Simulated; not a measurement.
# NBrH4, PBE with spin-orbit coupling: a self-consistent calculation at fixed positions

Program: an electronic-structure code (development build), plane waves with its own PAW datasets. The cell is strained, with displaced atoms. It was generated, and needn't be a real material.

## Input

Lengths are in Å, energies in eV and positions fractional. Keys for the starting density, mixing and convergence are left out.

```yaml
crystal:
  lattice:
    - [3.994727, 0.049748, 0.087667]
    - [0.049748, 3.756826, -0.00229]
    - [0.087667, -0.00229, 3.82731]
  atoms:
    - { symbol: "N", position: [0.007308, 0.992936, 0.002332] }
    - { symbol: Br, position: [0.501368, 0.494905, 0.497376] }
    - { symbol: H, position: [0.152252, 0.147869, 0.142124] }
    - { symbol: H, position: [0.150786, 0.867473, 0.862129] }
    - { symbol: H, position: [0.854282, 0.850679, 0.145256] }
    - { symbol: H, position: [0.859246, 0.161649, 0.845422] }
kpoints:
  mp_grid: { grid: [5, 5, 5], shift: [0.5, 0.5, 0.5] }
magnetization:
  noncollinear: true
  spin_orbit: true
scf:
  occupations: { method: gaussian, width: 0.164 }
hamiltonian:
  pseudopotentials: { kind: paw_fr }
  xc: pbe
basis:
  ecutwfc: 420
```

## Result

- Free energy: -3233.3663 eV per cell, -538.8944 eV per atom (its zero depends on the PAW datasets)
- Energy extrapolated to zero smearing: -3233.3663 eV per cell
- Valence electrons: 16
- k-points at the start of the run: 63
- Spin: spinor wavefunctions, with every site's spin moment under 0.01 μB

Electrons near each atom are the smooth valence density's integral over a sphere (radii in Å: N 1.02, Br 1.40, H 0.66). The spheres may overlap, only waves up to 11 Å⁻¹ are summed, and the values aren't ionic charges.

| Atom | Electrons |
|---|---|
| N 1 | 5.85 |
| Br 2 | 6.15 |
| H 3 | 0.97 |
| H 4 | 1.23 |
| H 5 | 1.03 |
| H 6 | 0.87 |

Long-wave Fourier components of the smooth valence density, as its integral over the cell times exp(-iG·r), in electrons:

| h k l | d, Å | Re | Im |
|---|---|---|---|
| 1 0 0 | 3.991 | 1.28 | -0.20 |
| 0 0 1 | 3.825 | 1.40 | -0.11 |
| 0 1 0 | 3.756 | 1.40 | -0.02 |
| 1 0 1 | 2.825 | 6.67 | -0.23 |
| 1 1 0 | 2.771 | 6.48 | -0.07 |
| 1 0 -1 | 2.701 | 6.26 | -0.25 |
| 1 -1 0 | 2.701 | 6.24 | -0.44 |
| 0 1 -1 | 2.683 | 6.13 | 0.21 |
| 0 1 1 | 2.677 | 6.24 | 0.22 |
| 1 1 1 | 2.276 | 1.80 | 0.68 |
| 1 -1 1 | 2.240 | 1.72 | -1.12 |
| 1 1 -1 | 2.213 | 1.68 | -0.87 |
| 1 -1 -1 | 2.174 | 1.82 | 0.58 |
| 2 0 0 | 1.995 | 2.61 | -0.24 |

This state isn't known to be the ground state.
